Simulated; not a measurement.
# Er2, PBE: a self-consistent calculation at fixed positions

Program: an electronic-structure code (development build), plane waves with its own PAW datasets. The cell is a known structure type with other elements put in, at an estimated volume. It was generated, and needn't be a real material.

## Input

Lengths are in Å, energies in eV and positions fractional. Keys for the starting density, mixing and convergence are left out.

```yaml
crystal:
  lattice:
    - [1.763686, 3.054789, 0.0]
    - [-1.763686, 3.054789, 0.0]
    - [0.0, 0.0, 5.615994]
  atoms:
    - { symbol: Er, position: [0.33333, 0.33334, 0.25] }
    - { symbol: Er, position: [0.66666, 0.66667, 0.75] }
kpoints:
  mp_grid: { grid: [6, 6, 3], shift: [0.0, 0.0, 0.0] }
magnetization:
  spin_polarized: false
scf:
  occupations: { method: fermi_dirac }
  lower_state_search: "off"
hamiltonian:
  pseudopotentials: { kind: paw }
  xc: pbe
basis:
  ecutwfc: 420
```

## Result

- Free energy: -24172.2739 eV per cell, -12086.1369 eV per atom (its zero depends on the PAW datasets)
- Energy extrapolated to zero smearing: -24171.7418 eV per cell
- Valence electrons: 44
- k-points at the start of the run: 14
- Spin: not polarised

Electrons near each atom are the smooth valence density's integral over a sphere (radii in Å: Er 1.40). The spheres may overlap, only waves up to 11 Å⁻¹ are summed, and the values aren't ionic charges.

| Atom | Electrons |
|---|---|
| Er 1 | 20.06 |
| Er 2 | 20.06 |

Long-wave Fourier components of the smooth valence density, as its integral over the cell times exp(-iG·r), in electrons:

| h k l | d, Å | Re | Im |
|---|---|---|---|
| 0 1 0 | 3.055 | -14.7 | 0.00 |
| 1 0 0 | 3.055 | -14.7 | 0.00 |
| 1 1 0 | 3.055 | -14.7 | 0.00 |
| 0 0 2 | 2.808 | -27.8 | 0.00 |
| 0 1 1 | 2.683 | -23.4 | 0.00 |
| 0 1 -1 | 2.683 | 23.4 | 0.00 |
| 1 0 1 | 2.683 | -23.4 | 0.00 |
| 1 0 -1 | 2.683 | 23.4 | 0.00 |
| 1 1 1 | 2.683 | 23.4 | 0.00 |
| 1 1 -1 | 2.683 | -23.4 | 0.00 |
| 0 1 2 | 2.067 | 10.8 | 0.00 |
| 0 1 -2 | 2.067 | 10.8 | 0.00 |
| 1 0 2 | 2.067 | 10.8 | 0.00 |
| 1 0 -2 | 2.067 | 10.8 | 0.00 |

This state isn't known to be the ground state.
